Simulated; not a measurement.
# C4O4, r2SCAN: a self-consistent calculation at fixed positions

Program: an electronic-structure code (development build), plane waves with its own PAW datasets. The cell matches entry 1010305 of the Crystallography Open Database, at 1.000 times its volume per atom.

## Input

Lengths are in Å, energies in eV and positions fractional. Keys for the starting density, mixing and convergence are left out.

```yaml
crystal:
  lattice:
    - [5.63, 0.0, 0.0]
    - [0.0, 5.63, 0.0]
    - [0.0, 0.0, 5.63]
  atoms:
    - { symbol: C, position: [0.958, 0.958, 0.958] }
    - { symbol: C, position: [0.542, 0.042, 0.458] }
    - { symbol: C, position: [0.458, 0.542, 0.042] }
    - { symbol: C, position: [0.042, 0.458, 0.542] }
    - { symbol: O, position: [0.067, 0.067, 0.067] }
    - { symbol: O, position: [0.433, 0.933, 0.567] }
    - { symbol: O, position: [0.567, 0.433, 0.933] }
    - { symbol: O, position: [0.933, 0.567, 0.433] }
kpoints:
  mp_grid: { grid: [3, 3, 3], shift: [0.5, 0.5, 0.5] }
magnetization:
  spin_polarized: false
scf:
  occupations: { method: fermi_dirac }
  lower_state_search: "off"
hamiltonian:
  pseudopotentials: { kind: paw }
  xc: r2scan
basis:
  ecutwfc: 500
```

## Result

- Free energy: -3272.3590 eV per cell, -409.0449 eV per atom (its zero depends on the PAW datasets)
- Energy extrapolated to zero smearing: -3272.3590 eV per cell
- Valence electrons: 40
- k-points at the start of the run: 4
- Spin: not polarised

Electrons near each atom are the smooth valence density's integral over a sphere (radii in Å: C 1.06, O 0.95). The spheres may overlap, only waves up to 11 Å⁻¹ are summed, and the values aren't ionic charges.

| Atom | Electrons |
|---|---|
| C 1 | 5.14 |
| C 2 | 5.14 |
| C 3 | 5.14 |
| C 4 | 5.14 |
| O 5 | 6.15 |
| O 6 | 6.15 |
| O 7 | 6.15 |
| O 8 | 6.15 |

Long-wave Fourier components of the smooth valence density, as its integral over the cell times exp(-iG·r), in electrons:

| h k l | d, Å | Re | Im |
|---|---|---|---|
| 0 1 1 | 3.981 | 0.00 | -4.46 |
| 0 1 -1 | 3.981 | 0.00 | -4.46 |
| 1 0 1 | 3.981 | 0.00 | -4.46 |
| 1 0 -1 | 3.981 | 0.00 | 4.46 |
| 1 1 0 | 3.981 | 0.00 | -4.46 |
| 1 -1 0 | 3.981 | 0.00 | -4.46 |
| 1 1 1 | 3.251 | 22.2 | 0.92 |
| 1 1 -1 | 3.251 | 22.2 | -0.92 |
| 1 -1 1 | 3.251 | 22.2 | -0.92 |
| 1 -1 -1 | 3.251 | 22.2 | 0.92 |
| 0 0 2 | 2.815 | 17.9 | 0.00 |
| 0 2 0 | 2.815 | 17.9 | 0.00 |
| 2 0 0 | 2.815 | 17.9 | 0.00 |
| 0 1 2 | 2.518 | 0.00 | -6.81 |

This state isn't known to be the ground state.
